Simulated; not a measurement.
# Co3LuB2, r2SCAN with spin-orbit coupling: a self-consistent calculation at fixed positions

Program: an electronic-structure code (development build), plane waves with its own PAW datasets. The cell is a known structure type with other elements put in, at an estimated volume. It was generated, and needn't be a real material.

## Input

Lengths are in Å, energies in eV and positions fractional. Keys for the starting density, mixing and convergence are left out.

```yaml
crystal:
  lattice:
    - [2.621303, 4.540227, 0.0]
    - [-2.621303, 4.540227, 0.0]
    - [0.0, 0.0, 2.907096]
  atoms:
    - { symbol: Co, position: [0.5, 0.5, 0.5] }
    - { symbol: Co, position: [0.5, 0.0, 0.5] }
    - { symbol: Co, position: [0.0, 0.5, 0.5] }
    - { symbol: Lu, position: [0.0, 0.0, 0.0] }
    - { symbol: B, position: [0.3333, 0.3334, 0.0] }
    - { symbol: B, position: [0.6666, 0.6667, 0.0] }
kpoints:
  mp_grid: { grid: [4, 4, 6], shift: [0.0, 0.0, 0.0] }
magnetization:
  noncollinear: true
  spin_orbit: true
scf:
  occupations: { method: methfessel_paxton, width: 0.0316 }
hamiltonian:
  pseudopotentials: { kind: paw_fr }
  xc: r2scan
basis:
  ecutwfc: 500
```

## Result

- Free energy: -30424.5356 eV per cell, -5070.7559 eV per atom (its zero depends on the PAW datasets)
- Energy extrapolated to zero smearing: -30424.5354 eV per cell
- Valence electrons: 82
- k-points at the start of the run: 28
- Spin: spinor wavefunctions, with every site's spin moment under 0.01 μB

Electrons near each atom are the smooth valence density's integral over a sphere (radii in Å: Co 1.39, Lu 1.40, B 1.15). The spheres may overlap, only waves up to 11 Å⁻¹ are summed, and the values aren't ionic charges.

| Atom | Electrons |
|---|---|
| Co 1 | 17.19 |
| Co 2 | 17.19 |
| Co 3 | 17.19 |
| Lu 4 | 22.94 |
| B 5 | 2.94 |
| B 6 | 2.94 |

Long-wave Fourier components of the smooth valence density, as its integral over the cell times exp(-iG·r), in electrons:

| h k l | d, Å | Re | Im |
|---|---|---|---|
| 0 1 0 | 4.540 | 3.80 | 0.00 |
| 1 0 0 | 4.540 | 3.80 | 0.00 |
| 1 1 0 | 4.540 | 3.81 | 0.00 |
| 0 0 1 | 2.907 | -17.8 | 0.00 |
| 1 -1 0 | 2.621 | 6.07 | 0.00 |
| 1 2 0 | 2.621 | 6.07 | 0.00 |
| 2 1 0 | 2.621 | 6.07 | 0.00 |
| 0 1 1 | 2.448 | 25.3 | 0.00 |
| 0 1 -1 | 2.448 | 25.3 | 0.00 |
| 1 0 1 | 2.448 | 25.3 | 0.00 |
| 1 0 -1 | 2.448 | 25.3 | 0.00 |
| 1 1 1 | 2.448 | 25.3 | 0.00 |
| 1 1 -1 | 2.448 | 25.3 | 0.00 |
| 0 2 0 | 2.270 | 45.0 | 0.00 |

A later search on this cell and these settings reached a state 30 meV per atom lower, so the state above isn't the ground state.
